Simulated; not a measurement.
# Nd4Pd4P4, PBEsol: a self-consistent calculation at fixed positions

Program: an electronic-structure code (development build), plane waves with its own PAW datasets. The cell is a slab in vacuum. It was generated, and needn't be a real material.

## Input

Lengths are in Å, energies in eV and positions fractional. Keys for the starting density, mixing and convergence are left out.

```yaml
crystal:
  lattice:
    - [4.104178, 0.0, 0.0]
    - [0.017368, -7.452685, 0.0]
    - [0.0, 0.0, 22.82201123]
  atoms:
    - { symbol: Nd, position: [0.101035, 0.508374, 0.37244746] }
    - { symbol: Nd, position: [0.547353, 0.507737, 0.52673079] }
    - { symbol: Nd, position: [0.079564, 0.001832, 0.37278975] }
    - { symbol: Nd, position: [0.569579, 0.99806, 0.52272829] }
    - { symbol: Pd, position: [0.076547, 0.747412, 0.47618882] }
    - { symbol: Pd, position: [0.57496, 0.756055, 0.62718769] }
    - { symbol: Pd, position: [0.576273, 0.24526, 0.41594906] }
    - { symbol: Pd, position: [0.063823, 0.261363, 0.57942375] }
    - { symbol: P, position: [0.580634, 0.760434, 0.4136487] }
    - { symbol: P, position: [0.085655, 0.75818, 0.57958868] }
    - { symbol: P, position: [0.080941, 0.244934, 0.47152041] }
    - { symbol: P, position: [0.567617, 0.252098, 0.62755255] }
kpoints:
  mp_grid: { grid: [5, 3, 1], shift: [0.0, 0.5, 0.0] }
magnetization:
  spin_polarized: false
scf:
  occupations: { method: cold, width: 0.1395 }
  lower_state_search: "off"
hamiltonian:
  pseudopotentials: { kind: paw }
  xc: pbesol
efield:
  axis: 3
  dipole_correction: true
basis:
  ecutwfc: 420
```

## Result

- Free energy: -59529.9554 eV per cell, -4960.8296 eV per atom (its zero depends on the PAW datasets)
- Energy extrapolated to zero smearing: -59529.7782 eV per cell
- Valence electrons: 148
- k-points at the start of the run: 8
- Spin: not polarised

Electrons near each atom are the smooth valence density's integral over a sphere (radii in Å: Nd 1.40, Pd 1.40, P 1.39). The spheres may overlap, only waves up to 11 Å⁻¹ are summed, and the values aren't ionic charges.

| Atom | Electrons |
|---|---|
| Nd 1 | 11.58 |
| Nd 2 | 11.60 |
| Nd 3 | 11.62 |
| Nd 4 | 11.60 |
| Pd 5 | 17.61 |
| Pd 6 | 17.34 |
| Pd 7 | 17.52 |
| Pd 8 | 17.50 |
| P 9 | 4.66 |
| P 10 | 4.84 |
| P 11 | 4.81 |
| P 12 | 4.47 |

Long-wave Fourier components of the smooth valence density, as its integral over the cell times exp(-iG·r), in electrons:

| h k l | d, Å | Re | Im |
|---|---|---|---|
| 0 0 1 | 22.822 | -124 | -3.28 |
| 0 0 2 | 11.411 | 67.5 | 3.67 |
| 0 0 3 | 7.607 | -8.17 | -1.02 |
| 0 1 0 | 7.453 | 0.29 | 1.11 |
| 0 1 1 | 7.085 | -7.33 | -1.07 |
| 0 1 -1 | 7.085 | 6.96 | 0.37 |
| 0 1 2 | 6.240 | 8.83 | 0.92 |
| 0 1 -2 | 6.240 | -8.94 | -1.93 |
| 0 0 4 | 5.705 | -26.4 | -2.51 |
| 0 1 3 | 5.324 | -3.11 | -3.62 |
| 0 1 -3 | 5.324 | 3.51 | 0.34 |
| 0 0 5 | 4.564 | 28.6 | 4.66 |
| 0 1 4 | 4.530 | -6.90 | 10.9 |
| 0 1 -4 | 4.530 | 6.77 | 6.56 |

This state isn't known to be the ground state.
